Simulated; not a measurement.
# Ga2H2La, Hartree-Fock: a self-consistent calculation at fixed positions

Program: an electronic-structure code (development build), plane waves with its own PAW datasets. The cell is a known structure type with other elements put in, then strained and with its atoms displaced. It was generated, and needn't be a real material.

## Input

Lengths are in Å, energies in eV and positions fractional. Keys for the starting density, mixing and convergence are left out.

```yaml
crystal:
  lattice:
    - [2.239049, 3.895937, 0.094777]
    - [-2.158398, 3.849373, 0.024332]
    - [0.075349, 0.073555, 4.739619]
  atoms:
    - { symbol: Ga, position: [0.340655, 0.34479, 0.461839] }
    - { symbol: Ga, position: [0.657792, 0.665161, 0.531889] }
    - { symbol: H, position: [0.340596, 0.327668, 0.115545] }
    - { symbol: H, position: [0.659976, 0.659418, 0.897973] }
    - { symbol: La, position: [0.98936, 0.009022, 0.999806] }
kpoints:
  mp_grid: { grid: [3, 3, 2], shift: [0, 0, 0] }
magnetization:
  spin_polarized: false
scf:
  occupations: { method: fermi_dirac }
hamiltonian:
  pseudopotentials: { kind: paw }
  xc: hf
basis:
  ecutwfc: 420
```

## Result

The hybrid ran on the mesh above. Its free energy and density were then corrected to a 5×5×4 mesh, by adding the change that a PBE run showed between the two meshes.

- Free energy: -13701.1501 eV per cell, -2740.2300 eV per atom (its zero depends on the PAW datasets)
- Valence electrons: 39
- k-points at the start of the run: 10
- Spin: not polarised

Electrons near each atom are the smooth valence density's integral over a sphere (radii in Å: Ga 1.40, H 0.66, La 1.40). The spheres may overlap, only waves up to 11 Å⁻¹ are summed, and the values aren't ionic charges.

| Atom | Electrons |
|---|---|
| Ga 1 | 12.25 |
| Ga 2 | 12.19 |
| H 3 | 0.72 |
| H 4 | 0.70 |
| La 5 | 7.94 |

Long-wave Fourier components of the smooth valence density, as its integral over the cell times exp(-iG·r), in electrons:

| h k l | d, Å | Re | Im |
|---|---|---|---|
| 0 0 1 | 4.736 | -13.5 | -0.48 |
| 1 1 0 | 3.871 | -3.87 | 0.23 |
| 1 0 0 | 3.856 | -6.60 | 0.34 |
| 0 1 0 | 3.789 | -6.39 | 0.02 |
| 1 0 1 | 3.055 | 9.00 | 0.52 |
| 1 1 1 | 3.043 | 15.4 | -0.04 |
| 0 1 -1 | 2.977 | 16.7 | -0.86 |
| 1 1 -1 | 2.953 | 6.31 | -0.27 |
| 0 1 1 | 2.941 | 8.48 | -0.25 |
| 1 0 -1 | 2.929 | 16.5 | 0.06 |
| 0 0 2 | 2.368 | 17.0 | 0.50 |
| 2 1 0 | 2.245 | 18.1 | -0.12 |
| 1 2 0 | 2.206 | 17.8 | -0.85 |
| 1 -1 0 | 2.197 | 17.8 | 0.71 |

This state isn't known to be the ground state.
